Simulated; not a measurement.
# CsSbF6, a composed functional: a self-consistent calculation at fixed positions

Program: an electronic-structure code (development build), plane waves with its own PAW datasets. The cell is strained, with displaced atoms. It was generated, and needn't be a real material.

## Input

Lengths are in Å, energies in eV and positions fractional. Keys for the starting density, mixing and convergence are left out.

```yaml
crystal:
  lattice:
    - [3.975833, 2.324285, 2.683789]
    - [-4.124539, 2.378154, 2.852572]
    - [-0.027701, -4.560527, 2.650593]
  atoms:
    - { symbol: Cs, position: [0.515324, 0.517423, 0.50684] }
    - { symbol: Sb, position: [0.012226, 0.019565, 0.990721] }
    - { symbol: F, position: [0.175202, 0.285924, 0.912089] }
    - { symbol: F, position: [0.917575, 0.205921, 0.323775] }
    - { symbol: F, position: [0.294445, 0.901433, 0.200384] }
    - { symbol: F, position: [0.780832, 0.73447, 0.107882] }
    - { symbol: F, position: [0.076362, 0.801085, 0.724075] }
    - { symbol: F, position: [0.733312, 0.097105, 0.82764] }
kpoints:
  mp_grid: { grid: [4, 4, 4], shift: [0.5, 0.0, 0.5] }
magnetization:
  spin_polarized: false
scf:
  occupations: { method: fermi_dirac }
  lower_state_search: "off"
hamiltonian:
  pseudopotentials: { kind: paw }
  xc: { exchange: { slater: 0.54, rpw86: 0.46 }, correlation: lyp }
basis:
  ecutwfc: 420
```

## Result

- Free energy: -16759.4846 eV per cell, -2094.9356 eV per atom (its zero depends on the PAW datasets)
- Energy extrapolated to zero smearing: -16759.4846 eV per cell
- Valence electrons: 66
- k-points at the start of the run: 32
- Spin: not polarised

Electrons near each atom are the smooth valence density's integral over a sphere (radii in Å: Cs 1.40, Sb 1.40, F 0.96). The spheres may overlap, only waves up to 11 Å⁻¹ are summed, and the values aren't ionic charges.

| Atom | Electrons |
|---|---|
| Cs 1 | 6.63 |
| Sb 2 | 14.67 |
| F 3 | 6.80 |
| F 4 | 6.63 |
| F 5 | 6.66 |
| F 6 | 6.63 |
| F 7 | 6.73 |
| F 8 | 6.81 |

Long-wave Fourier components of the smooth valence density, as its integral over the cell times exp(-iG·r), in electrons:

| h k l | d, Å | Re | Im |
|---|---|---|---|
| 0 1 0 | 5.475 | 18.2 | -0.62 |
| 1 0 0 | 5.245 | 19.0 | 0.79 |
| 0 0 1 | 5.191 | 17.4 | 0.28 |
| 1 -1 0 | 4.047 | 14.4 | 3.44 |
| 0 1 -1 | 4.024 | 13.6 | -0.99 |
| 1 0 -1 | 3.982 | 12.8 | -3.70 |
| 1 1 0 | 3.572 | 15.1 | -4.05 |
| 0 1 1 | 3.554 | 17.1 | -0.65 |
| 1 0 1 | 3.454 | 13.6 | 1.71 |
| 1 1 -1 | 3.221 | 11.5 | -2.40 |
| 1 -1 -1 | 3.219 | 10.8 | 0.71 |
| 1 -1 1 | 3.165 | 11.5 | 2.37 |
| 0 2 0 | 2.737 | -4.62 | -0.82 |
| 1 1 1 | 2.726 | -17.5 | 1.98 |

This state isn't known to be the ground state.
